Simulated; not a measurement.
# CoC2N2S2, r2SCAN +U: a self-consistent calculation at fixed positions

Program: an electronic-structure code (development build), plane waves with its own PAW datasets. The cell matches entry 4330304 of the Crystallography Open Database, at 1.007 times its volume per atom.

## Input

Lengths are in Å, energies in eV and positions fractional. Keys for the starting density, mixing and convergence are left out.

```yaml
crystal:
  lattice:
    - [5.31048798, 1.86692779, 0.0]
    - [5.31048798, -1.86692779, 0.0]
    - [1.68927836, 0.0, -5.94522659]
  atoms:
    - { symbol: Co, position: [0.0, 0.0, 0.0] }
    - { symbol: C, position: [0.76443, 0.76443, 0.78138] }
    - { symbol: C, position: [0.23557, 0.23557, 0.21862] }
    - { symbol: "N", position: [0.86195, 0.86195, 0.82706] }
    - { symbol: "N", position: [0.13805, 0.13805, 0.17294] }
    - { symbol: S, position: [0.61852, 0.61852, 0.73194] }
    - { symbol: S, position: [0.38148, 0.38148, 0.26806] }
kpoints:
  mp_grid: { grid: [5, 5, 3], shift: [0.5, 0.5, 0.5] }
magnetization:
  spin_polarized: true
scf:
  occupations: { method: fermi_dirac }
hamiltonian:
  pseudopotentials: { kind: paw }
  xc: r2scan
  hubbard:
    projectors: all-electron-ortho-atomic
    sites: [{ species: Co, l: d, u_eff: 4.31 }]
basis:
  ecutwfc: 500
```

## Result

- Free energy: -8214.2489 eV per cell, -1173.4641 eV per atom (its zero depends on the PAW datasets)
- Energy extrapolated to zero smearing: -8214.2489 eV per cell
- Valence electrons: 47
- k-points at the start of the run: 24
- Spin: collinear
- Total spin moment of the cell: about 3.0 μB

Electrons near each atom are the smooth valence density's integral over a sphere (radii in Å: Co 1.39, C 1.06, N 1.02, S 1.32). The spheres may overlap, only waves up to 11 Å⁻¹ are summed, and the values aren't ionic charges. The spin moments are the program's own, from other spheres that don't overlap.

| Atom | Electrons | Spin moment, μB |
|---|---|---|
| Co 1 | 16.20 | 2.57 |
| C 2 | 4.90 | 0.00 |
| C 3 | 4.90 | 0.00 |
| N 4 | 5.43 | 0.02 |
| N 5 | 5.43 | 0.02 |
| S 6 | 5.68 | 0.03 |
| S 7 | 5.68 | 0.03 |

Eigenvalues of the Hubbard occupation matrices (spin up; spin down):

- Co 1 3d: 0.99 0.99 0.99 1.00 1.00; 0.03 0.11 0.14 0.98 0.99

Long-wave Fourier components of the smooth valence density, as its integral over the cell times exp(-iG·r), in electrons:

| h k l | d, Å | Re | Im |
|---|---|---|---|
| 0 0 1 | 5.945 | 19.8 | 0.00 |
| 1 1 0 | 5.108 | 7.93 | 0.00 |
| 1 1 1 | 4.535 | 12.4 | 0.00 |
| 0 1 0 | 3.507 | 13.9 | 0.00 |
| 1 0 0 | 3.507 | 13.9 | 0.00 |
| 1 1 -1 | 3.438 | 12.7 | 0.00 |
| 0 1 1 | 3.153 | 2.30 | 0.00 |
| 1 0 1 | 3.153 | 2.30 | 0.00 |
| 0 0 2 | 2.973 | -0.28 | 0.00 |
| 1 1 2 | 2.943 | 9.64 | 0.00 |
| 0 1 -1 | 2.904 | 26.5 | 0.00 |
| 1 0 -1 | 2.904 | 26.5 | 0.00 |
| 2 2 1 | 2.621 | 13.8 | 0.00 |
| 2 2 0 | 2.554 | 5.19 | 0.00 |

This state isn't known to be the ground state.
